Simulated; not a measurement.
# Os4S8, r2SCAN: a self-consistent calculation at fixed positions

Program: an electronic-structure code (development build), plane waves with its own PAW datasets. The cell is a known structure type with other elements put in, at an estimated volume. It was generated, and needn't be a real material.

## Input

Lengths are in Å, energies in eV and positions fractional. Keys for the starting density, mixing and convergence are left out.

```yaml
crystal:
  lattice:
    - [5.601149, 0.0, 0.0]
    - [0.0, 5.601149, 0.0]
    - [0.0, 0.0, 5.601149]
  atoms:
    - { symbol: Os, position: [0.0, 0.0, 0.0] }
    - { symbol: Os, position: [0.5, 0.0, 0.5] }
    - { symbol: Os, position: [0.5, 0.5, 0.0] }
    - { symbol: Os, position: [0.0, 0.5, 0.5] }
    - { symbol: S, position: [0.384, 0.384, 0.384] }
    - { symbol: S, position: [0.116, 0.616, 0.884] }
    - { symbol: S, position: [0.884, 0.116, 0.616] }
    - { symbol: S, position: [0.616, 0.884, 0.116] }
    - { symbol: S, position: [0.616, 0.616, 0.616] }
    - { symbol: S, position: [0.884, 0.384, 0.116] }
    - { symbol: S, position: [0.116, 0.884, 0.384] }
    - { symbol: S, position: [0.384, 0.116, 0.884] }
kpoints:
  mp_grid: { grid: [3, 3, 3], shift: [0.5, 0.5, 0.5] }
magnetization:
  spin_polarized: false
scf:
  occupations: { method: fermi_dirac }
  lower_state_search: "off"
hamiltonian:
  pseudopotentials: { kind: paw }
  xc: r2scan
basis:
  ecutwfc: 500
```

## Result

- Free energy: -52842.9633 eV per cell, -4403.5803 eV per atom (its zero depends on the PAW datasets)
- Energy extrapolated to zero smearing: -52842.9620 eV per cell
- Valence electrons: 112
- k-points at the start of the run: 4
- Spin: not polarised

Electrons near each atom are the smooth valence density's integral over a sphere (radii in Å: Os 1.40, S 1.32). The spheres may overlap, only waves up to 11 Å⁻¹ are summed, and the values aren't ionic charges.

| Atom | Electrons |
|---|---|
| Os 1 | 15.36 |
| Os 2 | 15.36 |
| Os 3 | 15.36 |
| Os 4 | 15.36 |
| S 5 | 5.75 |
| S 6 | 5.75 |
| S 7 | 5.75 |
| S 8 | 5.75 |
| S 9 | 5.75 |
| S 10 | 5.75 |
| S 11 | 5.75 |
| S 12 | 5.75 |

Long-wave Fourier components of the smooth valence density, as its integral over the cell times exp(-iG·r), in electrons:

| h k l | d, Å | Re | Im |
|---|---|---|---|
| 1 1 1 | 3.234 | 29.8 | 0.00 |
| 1 1 -1 | 3.234 | 29.8 | 0.00 |
| 1 -1 1 | 3.234 | 29.8 | 0.00 |
| 1 -1 -1 | 3.234 | 29.8 | 0.00 |
| 0 0 2 | 2.801 | 36.0 | 0.00 |
| 0 2 0 | 2.801 | 36.0 | 0.00 |
| 2 0 0 | 2.801 | 36.0 | 0.00 |
| 0 2 1 | 2.505 | 9.19 | 0.00 |
| 0 2 -1 | 2.505 | -9.19 | 0.00 |
| 1 0 2 | 2.505 | 9.19 | 0.00 |
| 1 0 -2 | 2.505 | -9.19 | 0.00 |
| 2 1 0 | 2.505 | 9.19 | 0.00 |
| 2 -1 0 | 2.505 | -9.19 | 0.00 |
| 1 1 2 | 2.287 | -5.45 | 0.00 |

This state isn't known to be the ground state.
